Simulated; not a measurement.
# CF2H2, BLYP: a self-consistent calculation at fixed positions

Program: an electronic-structure code (development build), plane waves with its own PAW datasets. The system is an isolated atom, molecule or cluster in a periodic box.

## Input

Lengths are in Å, energies in eV and positions fractional. Keys for the starting density, mixing and convergence are left out.

```yaml
crystal:
  lattice:
    - [9.52507, 0.0, 0.0]
    - [0.0, 9.516754, 0.0]
    - [0.0, 0.0, 9.318833]
  atoms:
    - { symbol: C, position: [0.46395177, 0.509303288, 0.496470866] }
    - { symbol: F, position: [0.597122236, 0.549878378, 0.441331264] }
    - { symbol: F, position: [0.49132249, 0.403229808, 0.588206061] }
    - { symbol: H, position: [0.402877764, 0.47896742, 0.411793939] }
    - { symbol: H, position: [0.415130651, 0.596770192, 0.549076761] }
kpoints:
  mp_grid: { grid: [1, 1, 1], shift: [0.0, 0.0, 0.0] }
magnetization:
  spin_polarized: false
scf:
  occupations: { method: fixed }
  lower_state_search: "off"
hamiltonian:
  pseudopotentials: { kind: paw }
  xc: blyp
basis:
  ecutwfc: 420
```

## Result

- Free energy: -1904.3166 eV per cell, -380.8633 eV per atom (its zero depends on the PAW datasets)
- Valence electrons: 20
- k-points at the start of the run: 1
- Spin: not polarised

Electrons near each atom are the smooth valence density's integral over a sphere (radii in Å: C 1.06, F 0.96, H 0.66). The spheres may overlap, only waves up to 11 Å⁻¹ are summed, and the values aren't ionic charges.

| Atom | Electrons |
|---|---|
| C 1 | 5.12 |
| F 2 | 6.77 |
| F 3 | 6.84 |
| H 4 | 0.99 |
| H 5 | 0.92 |

Long-wave Fourier components of the smooth valence density, as its integral over the cell times exp(-iG·r), in electrons:

| h k l | d, Å | Re | Im |
|---|---|---|---|
| 1 0 0 | 9.525 | -17.6 | 1.88 |
| 0 1 0 | 9.517 | -17.5 | -1.22 |
| 0 0 1 | 9.319 | -17.6 | 0.86 |
| 1 1 0 | 6.732 | 14.2 | -0.19 |
| 1 -1 0 | 6.732 | 16.6 | -3.41 |
| 1 0 1 | 6.661 | 16.9 | -3.05 |
| 1 0 -1 | 6.661 | 14.0 | -0.41 |
| 0 1 1 | 6.658 | 18.0 | 0.47 |
| 0 1 -1 | 6.658 | 12.8 | 1.04 |
| 1 1 1 | 5.457 | -16.2 | 1.66 |
| 1 1 -1 | 5.457 | -8.75 | -0.62 |
| 1 -1 1 | 5.457 | -13.4 | 3.10 |
| 1 -1 -1 | 5.457 | -15.7 | 2.46 |
| 2 0 0 | 4.763 | 11.8 | -2.54 |

This state isn't known to be the ground state.
